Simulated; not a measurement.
# TeTh, PBEsol: a self-consistent calculation at fixed positions

Program: an electronic-structure code (development build), plane waves with its own PAW datasets. The cell is a known structure type with other elements put in, then strained and with its atoms displaced. It was generated, and needn't be a real material.

## Input

Lengths are in Å, energies in eV and positions fractional. Keys for the starting density, mixing and convergence are left out.

```yaml
crystal:
  lattice:
    - [3.876098, 0.020012, 0.014278]
    - [0.020012, 3.82454, 0.015489]
    - [0.014278, 0.015489, 3.851806]
  atoms:
    - { symbol: Te, position: [0.560332, 0.521423, 0.521018] }
    - { symbol: Th, position: [0.871465, 0.109298, 0.011052] }
kpoints:
  mp_grid: { grid: [5, 5, 5], shift: [0.0, 0.0, 0.0] }
magnetization:
  spin_polarized: false
scf:
  occupations: { method: fermi_dirac }
  lower_state_search: "off"
hamiltonian:
  pseudopotentials: { kind: paw }
  xc: pbesol
basis:
  ecutwfc: 420
```

## Result

- Free energy: -19958.2475 eV per cell, -9979.1238 eV per atom (its zero depends on the PAW datasets)
- Energy extrapolated to zero smearing: -19958.2244 eV per cell
- Valence electrons: 28
- k-points at the start of the run: 63
- Spin: not polarised

Electrons near each atom are the smooth valence density's integral over a sphere (radii in Å: Te 1.40, Th 1.40). The spheres may overlap, only waves up to 11 Å⁻¹ are summed, and the values aren't ionic charges.

| Atom | Electrons |
|---|---|
| Te 1 | 14.44 |
| Th 2 | 8.74 |

Long-wave Fourier components of the smooth valence density, as its integral over the cell times exp(-iG·r), in electrons:

| h k l | d, Å | Re | Im |
|---|---|---|---|
| 1 0 0 | 3.876 | -6.58 | 8.56 |
| 0 0 1 | 3.852 | -5.39 | 1.09 |
| 0 1 0 | 3.824 | -6.75 | -2.19 |
| 1 0 1 | 2.742 | 9.80 | -2.15 |
| 1 1 0 | 2.736 | 10.6 | -3.88 |
| 0 1 1 | 2.725 | 10.5 | -4.34 |
| 1 0 -1 | 2.722 | 10.3 | 0.23 |
| 1 -1 0 | 2.708 | 8.45 | 0.83 |
| 0 1 -1 | 2.703 | 10.9 | -1.74 |
| 1 1 1 | 2.242 | -3.87 | 4.24 |
| 1 1 -1 | 2.219 | -4.77 | 2.83 |
| 1 -1 -1 | 2.216 | -6.68 | 2.32 |
| 1 -1 1 | 2.215 | -6.02 | 4.01 |
| 2 0 0 | 1.938 | 3.99 | -2.95 |

This state isn't known to be the ground state.
